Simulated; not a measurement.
# F8B2Sb2, PBEsol: a self-consistent calculation at fixed positions

Program: an electronic-structure code (development build), plane waves with its own PAW datasets. The cell is a known structure type with other elements put in, at an estimated volume. It was generated, and needn't be a real material.

## Input

Lengths are in Å, energies in eV and positions fractional. Keys for the starting density, mixing and convergence are left out.

```yaml
crystal:
  lattice:
    - [0.0, 5.531643, 0.0]
    - [5.726636, -2.765822, 0.0]
    - [2.407753, 0.0, -5.002935]
  atoms:
    - { symbol: F, position: [0.193, 0.216, 0.826] }
    - { symbol: F, position: [0.977, 0.784, 0.674] }
    - { symbol: F, position: [0.807, 0.784, 0.174] }
    - { symbol: F, position: [0.023, 0.216, 0.326] }
    - { symbol: B, position: [0.0, 0.0, 0.75] }
    - { symbol: B, position: [0.0, 0.0, 0.25] }
    - { symbol: F, position: [0.448, 0.784, 0.542] }
    - { symbol: F, position: [0.664, 0.216, 0.958] }
    - { symbol: F, position: [0.552, 0.216, 0.458] }
    - { symbol: F, position: [0.336, 0.784, 0.042] }
    - { symbol: Sb, position: [0.5, 0.5, 0.5] }
    - { symbol: Sb, position: [0.0, 0.5, 0.0] }
kpoints:
  mp_grid: { grid: [4, 4, 4], shift: [0.0, 0.5, 0.5] }
magnetization:
  spin_polarized: false
scf:
  occupations: { method: fermi_dirac }
  lower_state_search: "off"
hamiltonian:
  pseudopotentials: { kind: paw }
  xc: pbesol
basis:
  ecutwfc: 420
```

## Result

- Free energy: -19510.6520 eV per cell, -1625.8877 eV per atom (its zero depends on the PAW datasets)
- Energy extrapolated to zero smearing: -19510.5185 eV per cell
- Valence electrons: 92
- k-points at the start of the run: 20
- Spin: not polarised

Electrons near each atom are the smooth valence density's integral over a sphere (radii in Å: F 0.96, B 1.15, Sb 1.40). The spheres may overlap, only waves up to 11 Å⁻¹ are summed, and the values aren't ionic charges.

| Atom | Electrons |
|---|---|
| F 1 | 6.77 |
| F 2 | 6.77 |
| F 3 | 6.77 |
| F 4 | 6.77 |
| B 5 | 2.99 |
| B 6 | 2.99 |
| F 7 | 6.67 |
| F 8 | 6.67 |
| F 9 | 6.67 |
| F 10 | 6.67 |
| Sb 11 | 13.28 |
| Sb 12 | 13.28 |

Long-wave Fourier components of the smooth valence density, as its integral over the cell times exp(-iG·r), in electrons:

| h k l | d, Å | Re | Im |
|---|---|---|---|
| 0 1 0 | 5.160 | -8.69 | 0.00 |
| 1 0 0 | 4.875 | 1.82 | 0.00 |
| 1 -1 0 | 4.875 | 1.82 | 0.00 |
| 1 0 1 | 3.916 | 28.9 | 0.00 |
| 1 -1 -1 | 3.916 | -28.9 | 0.00 |
| 1 0 -1 | 3.181 | 14.1 | 0.00 |
| 1 -1 1 | 3.181 | -14.1 | 0.00 |
| 1 1 1 | 3.061 | -19.6 | 0.00 |
| 1 -2 -1 | 3.061 | 19.6 | 0.00 |
| 1 1 0 | 2.921 | 3.07 | 0.00 |
| 1 -2 0 | 2.921 | 3.07 | 0.00 |
| 0 1 2 | 2.772 | 9.42 | 0.00 |
| 2 -1 0 | 2.766 | 11.2 | 0.00 |
| 0 2 0 | 2.580 | -18.9 | 0.00 |

This state isn't known to be the ground state.
